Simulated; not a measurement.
# Cr2F6TiSe2, PBE +U: a self-consistent calculation at fixed positions

Program: an electronic-structure code (development build), plane waves with its own PAW datasets. The cell is a stack of two films. It was generated, and needn't be a real material.

## Input

Lengths are in Å, energies in eV and positions fractional. Keys for the starting density, mixing and convergence are left out.

```yaml
crystal:
  lattice:
    - [4.159406, 0.044546, -0.188581]
    - [-2.121319, -3.853855, 0.042811]
    - [-0.479981, 0.140243, 10.881741]
  atoms:
    - { symbol: Cr, position: [0.88193, 0.21267, 0.166898], spin: 3.0 }
    - { symbol: Cr, position: [0.578972, 0.633539, 0.402081], spin: 3.0 }
    - { symbol: F, position: [0.038991, 0.837182, 0.467434] }
    - { symbol: F, position: [0.130415, 0.006832, 0.127542] }
    - { symbol: F, position: [0.541255, 0.907551, 0.278348] }
    - { symbol: F, position: [0.126653, 0.404797, 0.391554] }
    - { symbol: F, position: [0.7047, 0.488402, 0.216035] }
    - { symbol: F, position: [0.208669, 0.544113, 0.041442] }
    - { symbol: Ti, position: [0.866694, 0.159012, 0.757146], spin: 1.0 }
    - { symbol: Se, position: [0.514719, 0.470527, 0.860413] }
    - { symbol: Se, position: [0.177267, 0.837878, 0.665275] }
kpoints:
  mp_grid: { grid: [5, 5, 2], shift: [0.5, 0.0, 0.5] }
magnetization:
  spin_polarized: true
scf:
  occupations: { method: fermi_dirac }
hamiltonian:
  pseudopotentials: { kind: paw }
  xc: pbe
  hubbard:
    projectors: all-electron-ortho-atomic
    sites:
      - { species: Cr, l: d, u: 6.16, j: 0.79 }
      - { species: Ti, l: d, u: 2.15, j: 0.77 }
basis:
  ecutwfc: 420
```

## Result

- Free energy: -25036.0334 eV per cell, -2276.0030 eV per atom (its zero depends on the PAW datasets)
- Energy extrapolated to zero smearing: -25035.9474 eV per cell
- Valence electrons: 114
- k-points at the start of the run: 25
- Spin: collinear
- Total spin moment of the cell: about 6.9 μB

Electrons near each atom are the smooth valence density's integral over a sphere (radii in Å: Cr 1.40, F 0.96, Ti 1.40, Se 1.40). The spheres may overlap, only waves up to 11 Å⁻¹ are summed, and the values aren't ionic charges. The spin moments are the program's own, from other spheres that don't overlap.

| Atom | Electrons | Spin moment, μB |
|---|---|---|
| Cr 1 | 13.94 | 2.25 |
| Cr 2 | 14.84 | 2.38 |
| F 3 | 6.79 | -0.02 |
| F 4 | 6.74 | -0.02 |
| F 5 | 6.81 | 0.00 |
| F 6 | 6.87 | 0.01 |
| F 7 | 6.76 | -0.02 |
| F 8 | 6.65 | -0.04 |
| Ti 9 | 10.68 | 0.57 |
| Se 10 | 14.90 | -0.10 |
| Se 11 | 15.00 | -0.07 |

Long-wave Fourier components of the smooth valence density, as its integral over the cell times exp(-iG·r), in electrons:

| h k l | d, Å | Re | Im |
|---|---|---|---|
| 0 0 1 | 10.846 | -2.03 | -8.81 |
| 0 0 2 | 5.423 | -20.5 | 2.17 |
| 0 1 0 | 3.830 | -8.36 | 4.95 |
| 1 -1 0 | 3.682 | 7.07 | 6.52 |
| 0 1 -1 | 3.643 | -4.29 | -23.0 |
| 0 0 3 | 3.615 | -9.62 | -19.0 |
| 1 0 0 | 3.611 | 5.45 | -0.62 |
| 0 1 1 | 3.580 | -9.02 | -16.4 |
| 1 -1 -1 | 3.559 | -12.2 | 5.23 |
| 1 0 -1 | 3.524 | -13.4 | 3.13 |
| 1 -1 1 | 3.419 | 12.6 | 6.37 |
| 1 0 1 | 3.336 | 7.45 | 2.40 |
| 0 1 -2 | 3.170 | -7.35 | 37.5 |
| 1 -1 -2 | 3.145 | 19.6 | -26.7 |

This state isn't known to be the ground state.
